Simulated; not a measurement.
# IAs4O6K, r2SCAN: a self-consistent calculation at fixed positions

Program: an electronic-structure code (development build), plane waves with its own PAW datasets. The cell is a slab in vacuum. It was generated, and needn't be a real material.

## Input

Lengths are in Å, energies in eV and positions fractional. Keys for the starting density, mixing and convergence are left out.

```yaml
crystal:
  lattice:
    - [10.496224, 0.0, 0.0]
    - [-1.132284, 5.363126, 0.0]
    - [0.0, 0.0, 20.72680037]
  atoms:
    - { symbol: I, position: [0.914777, 0.176042, 0.47140973] }
    - { symbol: As, position: [0.024898, 0.71767, 0.58990294] }
    - { symbol: As, position: [0.151747, 0.764714, 0.44616728] }
    - { symbol: As, position: [0.684178, 0.540425, 0.49648259] }
    - { symbol: As, position: [0.610958, 0.013633, 0.56152905] }
    - { symbol: O, position: [0.28204, 0.591729, 0.4433926] }
    - { symbol: O, position: [0.179636, 0.844701, 0.53979686] }
    - { symbol: O, position: [0.276198, 0.107218, 0.43793745] }
    - { symbol: O, position: [0.557938, 0.238266, 0.50377019] }
    - { symbol: O, position: [0.659508, 0.526136, 0.41009707] }
    - { symbol: O, position: [0.563655, 0.721044, 0.51016235] }
    - { symbol: K, position: [0.314289, 0.393549, 0.56808042] }
kpoints:
  mp_grid: { grid: [2, 4, 1], shift: [0.0, 0.0, 0.0] }
magnetization:
  spin_polarized: false
scf:
  occupations: { method: fermi_dirac }
  lower_state_search: "off"
hamiltonian:
  pseudopotentials: { kind: paw }
  xc: r2scan
efield:
  axis: 3
  dipole_correction: true
basis:
  ecutwfc: 500
```

## Result

- Free energy: -31927.1728 eV per cell, -2660.5977 eV per atom (its zero depends on the PAW datasets)
- Energy extrapolated to zero smearing: -31926.9831 eV per cell
- Valence electrons: 122
- k-points at the start of the run: 6
- Spin: not polarised

Electrons near each atom are the smooth valence density's integral over a sphere (radii in Å: I 1.40, As 1.40, O 0.95, K 1.40). The spheres may overlap, only waves up to 11 Å⁻¹ are summed, and the values aren't ionic charges.

| Atom | Electrons |
|---|---|
| I 1 | 14.93 |
| As 2 | 13.73 |
| As 3 | 14.21 |
| As 4 | 14.89 |
| As 5 | 14.12 |
| O 6 | 5.47 |
| O 7 | 5.56 |
| O 8 | 5.31 |
| O 9 | 5.62 |
| O 10 | 5.47 |
| O 11 | 5.70 |
| K 12 | 7.78 |

Long-wave Fourier components of the smooth valence density, as the integral over the cell of the density times exp(-iG·r), in electrons:

| h k l | d, Å | Re | Im |
|---|---|---|---|
| 0 0 1 | 20.727 | -113 | 3.06 |
| 0 0 2 | 10.363 | 90.5 | -4.20 |
| 1 0 0 | 10.270 | 2.51 | 1.42 |
| 1 0 1 | 9.202 | -2.89 | -2.47 |
| 1 0 -1 | 9.202 | 0.43 | -2.34 |
| 1 0 2 | 7.295 | 1.63 | 7.04 |
| 1 0 -2 | 7.295 | -5.71 | 3.28 |
| 0 0 3 | 6.909 | -59.4 | 2.48 |
| 1 0 3 | 5.732 | -0.11 | -15.4 |
| 1 0 -3 | 5.732 | 11.9 | -3.03 |
| 0 1 0 | 5.363 | -3.57 | 15.3 |
| 1 -1 0 | 5.217 | -9.14 | -14.4 |
| 0 1 1 | 5.192 | -0.60 | -9.45 |
| 0 1 -1 | 5.192 | 6.69 | -16.5 |

This state isn't known to be the ground state.
